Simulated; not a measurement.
# Er4Co2Si4, r2SCAN: a self-consistent calculation at fixed positions

Program: an electronic-structure code (development build), plane waves with its own PAW datasets. The cell is strained, with displaced atoms. It was generated, and needn't be a real material.

## Input

Lengths are in Å, energies in eV and positions fractional. Keys for the starting density, mixing and convergence are left out.

```yaml
crystal:
  lattice:
    - [-0.042213, 4.120795, -0.084738]
    - [5.183758, -2.113164, -0.036318]
    - [-0.293506, 2.243198, -8.825321]
  atoms:
    - { symbol: Er, position: [0.057689, 0.687644, 0.656994] }
    - { symbol: Er, position: [0.019658, 0.289565, 0.333429] }
    - { symbol: Co, position: [0.251942, 0.906031, 0.378779] }
    - { symbol: Co, position: [0.731436, 0.082007, 0.618907] }
    - { symbol: Si, position: [0.508151, 0.867282, 0.882101] }
    - { symbol: Si, position: [0.550158, 0.202677, 0.137921] }
    - { symbol: Si, position: [0.299383, 0.221574, 0.554417] }
    - { symbol: Si, position: [0.637248, 0.722855, 0.435087] }
    - { symbol: Er, position: [0.201418, 0.214593, 0.903082] }
    - { symbol: Er, position: [0.819016, 0.706514, 0.093633] }
kpoints:
  mp_grid: { grid: [5, 4, 2], shift: [0.5, 0.0, 0.5] }
magnetization:
  spin_polarized: false
scf:
  occupations: { method: fermi_dirac }
  lower_state_search: standard
hamiltonian:
  pseudopotentials: { kind: paw }
  xc: r2scan
basis:
  ecutwfc: 500
```

## Result

- Free energy: -61210.5147 eV per cell, -6121.0515 eV per atom (its zero depends on the PAW datasets)
- Energy extrapolated to zero smearing: -61209.7697 eV per cell
- Valence electrons: 138
- k-points at the start of the run: 20
- Spin: not polarised

Electrons near each atom are the smooth valence density's integral over a sphere (radii in Å: Er 1.40, Co 1.39, Si 1.40). The spheres may overlap, only waves up to 11 Å⁻¹ are summed, and the values aren't ionic charges.

| Atom | Electrons |
|---|---|
| Er 1 | 20.12 |
| Er 2 | 20.19 |
| Co 3 | 17.05 |
| Co 4 | 17.06 |
| Si 5 | 3.47 |
| Si 6 | 3.51 |
| Si 7 | 3.87 |
| Si 8 | 3.60 |
| Er 9 | 20.10 |
| Er 10 | 20.06 |

Long-wave Fourier components of the smooth valence density, as its integral over the cell times exp(-iG·r), in electrons:

| h k l | d, Å | Re | Im |
|---|---|---|---|
| 0 0 1 | 8.780 | -13.1 | -1.02 |
| 0 1 0 | 5.162 | 16.1 | -0.72 |
| 0 1 -1 | 4.480 | -11.6 | -5.39 |
| 0 1 1 | 4.421 | -11.3 | 3.04 |
| 0 0 2 | 4.390 | 2.13 | -0.41 |
| 1 -1 1 | 3.796 | 39.0 | -14.9 |
| 1 0 1 | 3.739 | -3.66 | 1.63 |
| 1 -1 0 | 3.727 | 0.35 | -5.24 |
| 1 0 0 | 3.688 | 36.5 | -8.42 |
| 0 1 -2 | 3.369 | -30.6 | -6.59 |
| 0 1 2 | 3.320 | 40.8 | 11.5 |
| 1 -1 2 | 3.284 | 0.13 | 5.91 |
| 1 0 2 | 3.235 | 38.1 | 2.58 |
| 1 -1 -1 | 3.153 | 36.0 | -3.52 |

This state isn't known to be the ground state.
